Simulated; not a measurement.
# Ca2Au4Ge4, r2SCAN: a self-consistent calculation at fixed positions

Program: an electronic-structure code (development build), plane waves with its own PAW datasets. The cell is a known structure type with other elements put in, at an estimated volume, with no exact symmetry. It was generated, and needn't be a real material.

## Input

Lengths are in Å, energies in eV and positions fractional. Keys for the starting density, mixing and convergence are left out.

```yaml
crystal:
  lattice:
    - [-2.26488846, 6.56281036, 4.99779862]
    - [4.46475944, -0.03807267, 0.0213056]
    - [2.18874312, 2.18507347, -5.02748577]
  atoms:
    - { symbol: Ca, position: [0.99231, 0.982498, 0.993443] }
    - { symbol: Ca, position: [0.499461, 0.02261, 0.458752] }
    - { symbol: Au, position: [0.375131, 0.261017, 0.829565] }
    - { symbol: Au, position: [0.856927, 0.322378, 0.31666] }
    - { symbol: Au, position: [0.13139, 0.798817, 0.585233] }
    - { symbol: Au, position: [0.625985, 0.729248, 0.155357] }
    - { symbol: Ge, position: [0.21369, 0.37606, 0.431945] }
    - { symbol: Ge, position: [0.691631, 0.32906, 0.937751] }
    - { symbol: Ge, position: [0.284057, 0.573367, 0.045658] }
    - { symbol: Ge, position: [0.781758, 0.587658, 0.544695] }
kpoints:
  mp_grid: { grid: [3, 5, 4], shift: [0.0, 0.0, 0.0] }
magnetization:
  spin_polarized: false
scf:
  occupations: { method: methfessel_paxton, width: 0.1596 }
  lower_state_search: "off"
hamiltonian:
  pseudopotentials: { kind: paw }
  xc: r2scan
basis:
  ecutwfc: 500
```

## Result

- Free energy: -73511.2453 eV per cell, -7351.1245 eV per atom (its zero depends on the PAW datasets)
- Energy extrapolated to zero smearing: -73511.2453 eV per cell
- Valence electrons: 152
- k-points at the start of the run: 31
- Spin: not polarised

Electrons near each atom are the smooth valence density's integral over a sphere (radii in Å: Ca 1.40, Au 1.40, Ge 1.40). The spheres may overlap, only waves up to 11 Å⁻¹ are summed, and the values aren't ionic charges.

| Atom | Electrons |
|---|---|
| Ca 1 | 8.38 |
| Ca 2 | 8.43 |
| Au 3 | 18.11 |
| Au 4 | 18.16 |
| Au 5 | 18.03 |
| Au 6 | 18.18 |
| Ge 7 | 13.46 |
| Ge 8 | 13.44 |
| Ge 9 | 13.13 |
| Ge 10 | 13.44 |

Long-wave Fourier components of the smooth valence density, as its integral over the cell times exp(-iG·r), in electrons:

| h k l | d, Å | Re | Im |
|---|---|---|---|
| 1 0 0 | 8.002 | -3.88 | 0.82 |
| 0 0 1 | 5.340 | -3.29 | -7.92 |
| 1 0 -1 | 5.030 | -41.4 | 7.98 |
| 0 1 0 | 4.095 | -24.1 | -6.36 |
| 1 -1 -1 | 4.066 | -19.2 | 6.47 |
| 1 0 1 | 4.021 | -1.02 | 1.25 |
| 2 0 0 | 4.001 | -29.5 | -3.01 |
| 1 -1 0 | 3.936 | 0.88 | -10.1 |
| 0 1 1 | 3.871 | 4.90 | 2.04 |
| 2 0 -1 | 3.647 | 7.10 | 1.75 |
| 2 -1 -1 | 3.421 | 5.88 | 3.83 |
| 1 1 0 | 3.411 | 1.78 | -0.09 |
| 2 -1 0 | 3.151 | 4.32 | -13.5 |
| 1 1 1 | 3.098 | -0.90 | 12.8 |

This state isn't known to be the ground state.
